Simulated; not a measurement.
# Ir4Ge8Tb4, PBE: a self-consistent calculation at fixed positions

Program: an electronic-structure code (development build), plane waves with its own PAW datasets. The cell is disordered. It was generated, and needn't be a real material.

## Input

Lengths are in Å, energies in eV and positions fractional. Keys for the starting density, mixing and convergence are left out.

```yaml
crystal:
  lattice:
    - [6.54689, -0.520342, -0.397037]
    - [-0.344132, 7.623818, -0.941524]
    - [-1.701898, -0.002443, 6.914116]
  atoms:
    - { symbol: Ir, position: [0.235513, 0.323445, 0.462145] }
    - { symbol: Ir, position: [0.585433, 0.000956, 0.220363] }
    - { symbol: Ir, position: [0.820542, 0.379585, 0.332537] }
    - { symbol: Ir, position: [0.161237, 0.538731, 0.182471] }
    - { symbol: Ge, position: [0.971099, 0.412289, 0.811338] }
    - { symbol: Ge, position: [0.51521, 0.663542, 0.126273] }
    - { symbol: Ge, position: [0.553368, 0.806422, 0.68615] }
    - { symbol: Ge, position: [0.334539, 0.235203, 0.146472] }
    - { symbol: Ge, position: [0.838187, 0.689424, 0.018652] }
    - { symbol: Ge, position: [0.549841, 0.551273, 0.444008] }
    - { symbol: Tb, position: [0.209656, 0.919631, 0.381954] }
    - { symbol: Tb, position: [0.891343, 0.06115, 0.980497] }
    - { symbol: Ge, position: [0.700392, 0.185017, 0.56787] }
    - { symbol: Ge, position: [0.125709, 0.138877, 0.70603] }
    - { symbol: Tb, position: [0.550973, 0.354718, 0.874531] }
    - { symbol: Tb, position: [0.159805, 0.771587, 0.79816] }
kpoints:
  mp_grid: { grid: [3, 3, 3], shift: [0.5, 0.0, 0.5] }
magnetization:
  spin_polarized: false
scf:
  occupations: { method: fermi_dirac }
  lower_state_search: "off"
hamiltonian:
  pseudopotentials: { kind: paw }
  xc: pbe
basis:
  ecutwfc: 420
```

## Result

- Free energy: -121858.4068 eV per cell, -7616.1504 eV per atom (its zero depends on the PAW datasets)
- Energy extrapolated to zero smearing: -121856.7757 eV per cell
- Valence electrons: 256
- k-points at the start of the run: 14
- Spin: not polarised

Electrons near each atom are the smooth valence density's integral over a sphere (radii in Å: Ir 1.40, Ge 1.40, Tb 1.40). The spheres may overlap, only waves up to 11 Å⁻¹ are summed, and the values aren't ionic charges.

| Atom | Electrons |
|---|---|
| Ir 1 | 15.95 |
| Ir 2 | 15.86 |
| Ir 3 | 15.77 |
| Ir 4 | 16.00 |
| Ge 5 | 13.09 |
| Ge 6 | 13.15 |
| Ge 7 | 12.90 |
| Ge 8 | 13.01 |
| Ge 9 | 13.07 |
| Ge 10 | 13.10 |
| Tb 11 | 16.89 |
| Tb 12 | 16.98 |
| Ge 13 | 13.03 |
| Ge 14 | 13.11 |
| Tb 15 | 16.97 |
| Tb 16 | 16.87 |

Long-wave Fourier components of the smooth valence density, as its integral over the cell times exp(-iG·r), in electrons:

| h k l | d, Å | Re | Im |
|---|---|---|---|
| 0 1 0 | 7.551 | -10.6 | -17.8 |
| 0 0 1 | 6.723 | 10.1 | -10.8 |
| 1 0 0 | 6.207 | -5.90 | -6.25 |
| 1 0 -1 | 5.498 | 18.5 | -3.02 |
| 0 1 -1 | 5.445 | -3.93 | 7.91 |
| 1 -1 0 | 5.209 | -1.72 | 4.65 |
| 0 1 1 | 4.683 | -2.14 | 24.2 |
| 1 -1 -1 | 4.476 | 4.41 | -2.94 |
| 1 1 0 | 4.466 | 10.2 | -11.4 |
| 1 1 -1 | 4.414 | -12.1 | 7.44 |
| 1 0 1 | 3.982 | 6.64 | 32.8 |
| 1 -1 1 | 3.834 | 12.2 | 2.20 |
| 0 2 0 | 3.776 | -10.9 | 7.15 |
| 0 2 -1 | 3.526 | 7.37 | 12.9 |

This state isn't known to be the ground state.
